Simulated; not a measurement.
# U2Se2Sb2, PBE +U with spin-orbit coupling: a self-consistent calculation at fixed positions

Program: an electronic-structure code (development build), plane waves with its own PAW datasets. The cell matches entry 9008343 of the Crystallography Open Database, at 1.041 times its volume per atom.

## Input

Lengths are in Å, energies in eV and positions fractional. Keys for the starting density, mixing and convergence are left out.

```yaml
crystal:
  lattice:
    - [4.228802, 0.0, 0.0]
    - [0.0, 4.228802, 0.0]
    - [0.0, 0.0, 8.797084]
  atoms:
    - { symbol: U, position: [0.0, 0.0, 0.0] }
    - { symbol: U, position: [0.5, 0.5, 0.0] }
    - { symbol: Se, position: [0.5, 0.0, 0.6315] }
    - { symbol: Se, position: [0.0, 0.5, 0.3685] }
    - { symbol: Sb, position: [0.5, 0.0, 0.2885] }
    - { symbol: Sb, position: [0.0, 0.5, 0.7115] }
kpoints:
  mp_grid: { grid: [4, 4, 2], shift: [0.5, 0.5, 0.5] }
magnetization:
  noncollinear: true
  spin_orbit: true
scf:
  occupations: { method: fermi_dirac }
hamiltonian:
  pseudopotentials: { kind: paw_fr }
  xc: pbe
  hubbard:
    projectors: all-electron-ortho-atomic
    sites: [{ species: U, l: f, u_eff: 6.26 }]
basis:
  ecutwfc: 420
```

## Result

- Free energy: -52254.8519 eV per cell, -8709.1420 eV per atom (its zero depends on the PAW datasets)
- Energy extrapolated to zero smearing: -52254.7842 eV per cell
- Valence electrons: 90
- k-points at the start of the run: 3
- Spin: spinor wavefunctions, with every site's spin moment under 0.01 μB

Electrons near each atom are the smooth valence density's integral over a sphere (radii in Å: U 1.40, Se 1.40, Sb 1.40). The spheres may overlap, only waves up to 11 Å⁻¹ are summed, and the values aren't ionic charges.

| Atom | Electrons |
|---|---|
| U 1 | 11.06 |
| U 2 | 11.06 |
| Se 3 | 14.81 |
| Se 4 | 14.81 |
| Sb 5 | 13.03 |
| Sb 6 | 13.03 |

Eigenvalues of the Hubbard occupation matrices (spin and orbital together):

- U 1 5f: 0.02 0.02 0.02 0.02 0.03 0.03 0.03 0.03 0.04 0.04 0.04 0.04 0.98 0.98
- U 2 5f: 0.02 0.02 0.02 0.02 0.03 0.03 0.03 0.03 0.04 0.04 0.04 0.04 0.98 0.98

Long-wave Fourier components of the smooth valence density, as the integral over the cell of the density times exp(-iG·r), in electrons:

| h k l | d, Å | Re | Im |
|---|---|---|---|
| 0 0 1 | 8.797 | -2.52 | 0.00 |
| 0 0 2 | 4.399 | -4.64 | 0.00 |
| 0 1 1 | 3.811 | 0.00 | -2.15 |
| 0 1 -1 | 3.811 | 0.00 | 2.15 |
| 1 0 1 | 3.811 | 0.00 | 2.15 |
| 1 0 -1 | 3.811 | 0.00 | -2.15 |
| 0 1 2 | 3.049 | 0.00 | -13.6 |
| 0 1 -2 | 3.049 | 0.00 | 13.6 |
| 1 0 2 | 3.049 | 0.00 | 13.6 |
| 1 0 -2 | 3.049 | 0.00 | -13.6 |
| 1 1 0 | 2.990 | -28.9 | 0.00 |
| 1 -1 0 | 2.990 | -28.9 | 0.00 |
| 0 0 3 | 2.932 | 38.9 | 0.00 |
| 1 1 1 | 2.831 | 27.7 | 0.00 |

This state isn't known to be the ground state. An open f shell has many self-consistent states, and a run often ends in a higher one.
